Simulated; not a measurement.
# Se2O6Pb2, PBE: a self-consistent calculation at fixed positions

Program: an electronic-structure code (development build), plane waves with its own PAW datasets. The cell is strained, with displaced atoms. It was generated, and needn't be a real material.

## Input

Lengths are in Å, energies in eV and positions fractional. Keys for the starting density, mixing and convergence are left out.

```yaml
crystal:
  lattice:
    - [5.140708, 0.00098, 4.309161]
    - [0.021369, 5.496601, -0.025236]
    - [-1.654747, -0.025966, 4.199251]
  atoms:
    - { symbol: Se, position: [0.311498, 0.754952, 0.611683] }
    - { symbol: Se, position: [0.678021, 0.274155, 0.38198] }
    - { symbol: O, position: [0.849511, 0.015188, 0.277805] }
    - { symbol: O, position: [0.185648, 0.515363, 0.665912] }
    - { symbol: O, position: [0.166316, 0.955683, 0.706653] }
    - { symbol: O, position: [0.821446, 0.491898, 0.311636] }
    - { symbol: Pb, position: [0.217269, 0.235277, 0.09063] }
    - { symbol: Pb, position: [0.800354, 0.72925, 0.838759] }
    - { symbol: O, position: [0.625919, 0.231352, 0.794044] }
    - { symbol: O, position: [0.395399, 0.729065, 0.152353] }
kpoints:
  mp_grid: { grid: [3, 4, 4], shift: [0.5, 0.5, 0.0] }
magnetization:
  spin_polarized: false
scf:
  occupations: { method: fermi_dirac }
  lower_state_search: "off"
hamiltonian:
  pseudopotentials: { kind: paw }
  xc: pbe
basis:
  ecutwfc: 420
```

## Result

- Free energy: -38146.6493 eV per cell, -3814.6649 eV per atom (its zero depends on the PAW datasets)
- Energy extrapolated to zero smearing: -38146.6493 eV per cell
- Valence electrons: 96
- k-points at the start of the run: 24
- Spin: not polarised

Electrons near each atom are the smooth valence density's integral over a sphere (radii in Å: Se 1.40, O 0.95, Pb 1.40). The spheres may overlap, only waves up to 11 Å⁻¹ are summed, and the values aren't ionic charges.

| Atom | Electrons |
|---|---|
| Se 1 | 18.23 |
| Se 2 | 17.17 |
| O 3 | 5.66 |
| O 4 | 5.96 |
| O 5 | 6.20 |
| O 6 | 6.02 |
| Pb 7 | 11.76 |
| Pb 8 | 11.76 |
| O 9 | 5.63 |
| O 10 | 5.54 |

Long-wave Fourier components of the smooth valence density, as its integral over the cell times exp(-iG·r), in electrons:

| h k l | d, Å | Re | Im |
|---|---|---|---|
| 1 0 0 | 6.363 | -3.33 | -0.52 |
| 0 1 0 | 5.496 | -2.32 | 1.42 |
| 0 0 1 | 4.281 | -7.99 | 2.90 |
| 1 0 1 | 4.225 | 17.4 | -1.10 |
| 1 1 0 | 4.168 | 15.3 | -1.51 |
| 1 -1 0 | 4.151 | -11.5 | -4.90 |
| 0 1 -1 | 3.397 | 23.4 | -3.16 |
| 1 -1 1 | 3.365 | 28.5 | 0.66 |
| 0 1 1 | 3.358 | -17.2 | -0.81 |
| 1 1 1 | 3.335 | -28.8 | -3.95 |
| 2 0 0 | 3.181 | -36.7 | 1.10 |
| 1 0 -1 | 3.123 | -8.79 | -2.68 |
| 2 0 1 | 3.059 | 11.7 | -1.53 |
| 2 1 0 | 2.758 | -25.2 | 0.03 |

This state isn't known to be the ground state.
